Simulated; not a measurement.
# BaOs, a composed functional: a self-consistent calculation at fixed positions

Program: an electronic-structure code (development build), plane waves with its own PAW datasets. The cell is a known structure type with other elements put in, at an estimated volume. It was generated, and needn't be a real material.

## Input

Lengths are in Å, energies in eV and positions fractional. Keys for the starting density, mixing and convergence are left out.

```yaml
crystal:
  lattice:
    - [0.0, 2.866122, 2.866122]
    - [2.866122, 0.0, 2.866122]
    - [2.866122, 2.866122, 0.0]
  atoms:
    - { symbol: Ba, position: [0.0, 0.0, 0.0] }
    - { symbol: Os, position: [0.5, 0.5, 0.5] }
kpoints:
  mp_grid: { grid: [3, 3, 3], shift: [0, 0, 0] }
magnetization:
  spin_polarized: false
scf:
  occupations: { method: gaussian, width: 0.185 }
hamiltonian:
  pseudopotentials: { kind: paw }
  xc: { exchange: pbesol, correlation: pbesol, exx: { coeff: 0.331 } }
basis:
  ecutwfc: 420
```

## Result

The hybrid ran on the mesh above. Its free energy and density were then corrected to a 5×5×5 mesh, by adding the change that a PBEsol run showed between the two meshes.

- Free energy: -17193.4077 eV per cell, -8596.7038 eV per atom (its zero depends on the PAW datasets)
- Valence electrons: 26
- k-points at the start of the run: 4
- Spin: not polarised

Electrons near each atom are the smooth valence density's integral over a sphere (radii in Å: Ba 1.40, Os 1.40). The spheres may overlap, only waves up to 11 Å⁻¹ are summed, and the values aren't ionic charges.

| Atom | Electrons |
|---|---|
| Ba 1 | 7.67 |
| Os 2 | 14.90 |

Long-wave Fourier components of the smooth valence density, as its integral over the cell times exp(-iG·r), in electrons:

| h k l | d, Å | Re | Im |
|---|---|---|---|
| 0 0 1 | 3.309 | -6.04 | 0.00 |
| 0 1 0 | 3.309 | -6.04 | 0.00 |
| 1 0 0 | 3.309 | -6.04 | 0.00 |
| 1 1 1 | 3.309 | -6.04 | 0.00 |
| 0 1 1 | 2.866 | 11.8 | 0.00 |
| 1 0 1 | 2.866 | 11.8 | 0.00 |
| 1 1 0 | 2.866 | 11.8 | 0.00 |
| 0 1 -1 | 2.027 | 6.23 | 0.00 |
| 1 0 -1 | 2.027 | 6.23 | 0.00 |
| 1 1 2 | 2.027 | 6.23 | 0.00 |
| 1 -1 0 | 2.027 | 6.23 | 0.00 |
| 1 2 1 | 2.027 | 6.23 | 0.00 |
| 2 1 1 | 2.027 | 6.23 | 0.00 |
| 0 1 2 | 1.728 | -3.50 | 0.00 |

A later search on this cell and these settings reached a state 32 meV per atom lower, so the state above isn't the ground state.
